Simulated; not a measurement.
# Pt3Ge3Gd3, a composed functional: a self-consistent calculation at fixed positions

Program: an electronic-structure code (development build), plane waves with its own PAW datasets. The cell is a known structure type with other elements put in, then strained and with its atoms displaced. It was generated, and needn't be a real material.

## Input

Lengths are in Å, energies in eV and positions fractional. Keys for the starting density, mixing and convergence are left out.

```yaml
crystal:
  lattice:
    - [3.834226, 6.386081, -0.037037]
    - [-3.67513, 6.294227, -0.098915]
    - [0.032005, -0.040598, 3.783796]
  atoms:
    - { symbol: Pt, position: [0.997935, 0.007574, 0.482518] }
    - { symbol: Ge, position: [0.277093, 0.74677, 0.985167] }
    - { symbol: Ge, position: [0.77249, 0.99603, 0.037433] }
    - { symbol: Ge, position: [0.991258, 0.248187, 0.974462] }
    - { symbol: Gd, position: [0.595679, 0.391679, 0.504713] }
    - { symbol: Gd, position: [0.421205, 0.998713, 0.474475] }
    - { symbol: Gd, position: [0.984005, 0.58699, 0.515265] }
    - { symbol: Pt, position: [0.342908, 0.332835, 0.924264] }
    - { symbol: Pt, position: [0.653424, 0.687128, 0.017351] }
kpoints:
  mp_grid: { grid: [3, 3, 5], shift: [0.0, 0.5, 0.0] }
magnetization:
  spin_polarized: false
scf:
  occupations: { method: fermi_dirac }
  lower_state_search: standard
hamiltonian:
  pseudopotentials: { kind: paw }
  xc: { exchange: r2scan, correlation: pbesol }
basis:
  ecutwfc: 500
```

## Result

- Free energy: -78632.8541 eV per cell, -8736.9838 eV per atom (its zero depends on the PAW datasets)
- Energy extrapolated to zero smearing: -78632.6386 eV per cell
- Valence electrons: 150
- k-points at the start of the run: 23
- Spin: not polarised

Electrons near each atom are the smooth valence density's integral over a sphere (radii in Å: Pt 1.40, Ge 1.40, Gd 1.40). The spheres may overlap, only waves up to 11 Å⁻¹ are summed, and the values aren't ionic charges.

| Atom | Electrons |
|---|---|
| Pt 1 | 17.21 |
| Ge 2 | 12.96 |
| Ge 3 | 13.13 |
| Ge 4 | 13.05 |
| Gd 5 | 16.02 |
| Gd 6 | 16.00 |
| Gd 7 | 15.91 |
| Pt 8 | 17.11 |
| Pt 9 | 17.19 |

Long-wave Fourier components of the smooth valence density, as its integral over the cell times exp(-iG·r), in electrons:

| h k l | d, Å | Re | Im |
|---|---|---|---|
| 1 0 0 | 6.531 | -0.78 | 3.75 |
| 0 1 0 | 6.389 | 4.58 | -1.16 |
| 1 1 0 | 6.338 | 2.82 | -1.24 |
| 0 0 1 | 3.783 | 6.68 | 2.97 |
| 1 -1 0 | 3.753 | 11.9 | 1.03 |
| 2 1 0 | 3.722 | 10.4 | 1.23 |
| 1 2 0 | 3.643 | 16.8 | -8.13 |
| 0 1 -1 | 3.292 | -10.8 | 12.7 |
| 1 1 -1 | 3.280 | 0.89 | -0.83 |
| 1 0 1 | 3.279 | 1.06 | -1.15 |
| 1 0 -1 | 3.268 | -14.3 | -1.07 |
| 2 0 0 | 3.266 | 15.1 | 8.64 |
| 0 1 1 | 3.219 | 1.83 | -5.07 |
| 1 1 1 | 3.217 | -5.48 | -3.47 |

This state isn't known to be the ground state.
